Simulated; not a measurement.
# V2Rb2Br6, r2SCAN: a self-consistent calculation at fixed positions

Program: an electronic-structure code (development build), plane waves with its own PAW datasets. The cell is strained, with displaced atoms. It was generated, and needn't be a real material.

## Input

Lengths are in Å, energies in eV and positions fractional. Keys for the starting density, mixing and convergence are left out.

```yaml
crystal:
  lattice:
    - [7.4162, 0.012446, 0.011918]
    - [-3.697322, 6.447393, -0.022198]
    - [0.010103, -0.015896, 6.300131]
  atoms:
    - { symbol: V, position: [0.987433, 0.984311, 0.996282] }
    - { symbol: V, position: [0.993125, 0.976939, 0.521066] }
    - { symbol: Rb, position: [0.330362, 0.668936, 0.762586] }
    - { symbol: Rb, position: [0.674756, 0.338962, 0.251849] }
    - { symbol: Br, position: [0.136026, 0.334938, 0.243338] }
    - { symbol: Br, position: [0.848155, 0.163052, 0.722976] }
    - { symbol: Br, position: [0.66392, 0.820385, 0.258935] }
    - { symbol: Br, position: [0.807005, 0.658362, 0.738016] }
    - { symbol: Br, position: [0.171933, 0.804778, 0.248414] }
    - { symbol: Br, position: [0.351951, 0.166391, 0.727426] }
kpoints:
  mp_grid: { grid: [3, 3, 3], shift: [0.5, 0.5, 0.5] }
magnetization:
  spin_polarized: false
scf:
  occupations: { method: gaussian, width: 0.2261 }
  lower_state_search: "off"
hamiltonian:
  pseudopotentials: { kind: paw }
  xc: r2scan
basis:
  ecutwfc: 500
```

## Result

- Free energy: -29158.5637 eV per cell, -2915.8564 eV per atom (its zero depends on the PAW datasets)
- Energy extrapolated to zero smearing: -29158.3272 eV per cell
- Valence electrons: 86
- k-points at the start of the run: 14
- Spin: not polarised

Electrons near each atom are the smooth valence density's integral over a sphere (radii in Å: V 1.40, Rb 1.40, Br 1.40). The spheres may overlap, only waves up to 11 Å⁻¹ are summed, and the values aren't ionic charges.

| Atom | Electrons |
|---|---|
| V 1 | 11.74 |
| V 2 | 11.91 |
| Rb 3 | 7.44 |
| Rb 4 | 7.44 |
| Br 5 | 6.11 |
| Br 6 | 6.17 |
| Br 7 | 6.13 |
| Br 8 | 6.18 |
| Br 9 | 6.10 |
| Br 10 | 6.11 |

Long-wave Fourier components of the smooth valence density, as its integral over the cell times exp(-iG·r), in electrons:

| h k l | d, Å | Re | Im |
|---|---|---|---|
| 0 1 0 | 6.454 | 19.8 | 3.56 |
| 1 0 0 | 6.440 | 21.7 | 2.46 |
| 1 -1 0 | 6.421 | 20.0 | -0.07 |
| 0 0 1 | 6.300 | -1.68 | 1.59 |
| 0 1 -1 | 4.519 | 0.98 | -2.31 |
| 1 -1 1 | 4.509 | -1.71 | 4.88 |
| 1 0 1 | 4.504 | 2.34 | -0.91 |
| 1 0 -1 | 4.503 | -2.38 | -1.08 |
| 0 1 1 | 4.497 | -2.63 | 3.56 |
| 1 -1 -1 | 4.485 | 1.00 | -2.03 |
| 1 1 0 | 3.727 | 21.1 | 1.85 |
| 1 -2 0 | 3.716 | 21.3 | -3.14 |
| 2 -1 0 | 3.708 | 21.1 | 5.48 |
| 0 2 0 | 3.227 | 1.97 | 3.22 |

This state isn't known to be the ground state.
